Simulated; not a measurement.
# AgCuSe2, PBE0: a self-consistent calculation at fixed positions

Program: an electronic-structure code (development build), plane waves with its own PAW datasets. The cell is a known structure type with other elements put in, at an estimated volume. It was generated, and needn't be a real material.

## Input

Lengths are in Å, energies in eV and positions fractional. Keys for the starting density, mixing and convergence are left out.

```yaml
crystal:
  lattice:
    - [1.161, -3.739013, 0.0]
    - [0.0, 2.04975, -3.335668]
    - [5.4403, 3.739013, 0.0]
  atoms:
    - { symbol: Ag, position: [0.0, 0.0, 0.0] }
    - { symbol: Cu, position: [0.5, 0.5, 0.5], spin: 1.0 }
    - { symbol: Se, position: [0.26, 0.74, 0.78] }
    - { symbol: Se, position: [0.74, 0.26, 0.22] }
kpoints:
  mp_grid: { grid: [5, 5, 3], shift: [0, 0, 0] }
magnetization:
  spin_polarized: true
scf:
  occupations: { method: fermi_dirac, width: 0.0418 }
hamiltonian:
  pseudopotentials: { kind: paw }
  xc: pbe0
basis:
  ecutwfc: 420
```

## Result

- Free energy: -25157.5198 eV per cell, -6289.3800 eV per atom (its zero depends on the PAW datasets)
- Energy extrapolated to zero smearing: -25157.5198 eV per cell
- Valence electrons: 70
- k-points at the start of the run: 24
- Spin: collinear, with every site's spin moment under 0.01 μB

Electrons near each atom are the smooth valence density's integral over a sphere (radii in Å: Ag 1.40, Cu 1.40, Se 1.40). The spheres may overlap, only waves up to 11 Å⁻¹ are summed, and the values aren't ionic charges.

| Atom | Electrons |
|---|---|
| Ag 1 | 18.19 |
| Cu 2 | 18.02 |
| Se 3 | 14.88 |
| Se 4 | 14.88 |

Long-wave Fourier components of the smooth valence density, as its integral over the cell times exp(-iG·r), in electrons:

| h k l | d, Å | Re | Im |
|---|---|---|---|
| 0 0 1 | 6.202 | 4.77 | 0.00 |
| 1 0 0 | 3.336 | -3.14 | 0.00 |
| 0 1 0 | 3.336 | -3.14 | 0.00 |
| 1 -1 -1 | 3.336 | -3.15 | 0.00 |
| 1 0 -1 | 3.186 | 5.75 | 0.00 |
| 0 1 1 | 3.186 | 5.75 | 0.00 |
| 1 -1 0 | 3.186 | 5.79 | 0.00 |
| 0 0 2 | 3.101 | 7.13 | 0.00 |
| 1 -1 -2 | 2.740 | 45.4 | 0.00 |
| 1 0 1 | 2.740 | 45.4 | 0.00 |
| 0 1 -1 | 2.740 | 45.4 | 0.00 |
| 1 0 -2 | 2.506 | -8.38 | 0.00 |
| 1 -1 1 | 2.506 | -8.37 | 0.00 |
| 0 1 2 | 2.506 | -8.38 | 0.00 |

This state isn't known to be the ground state.
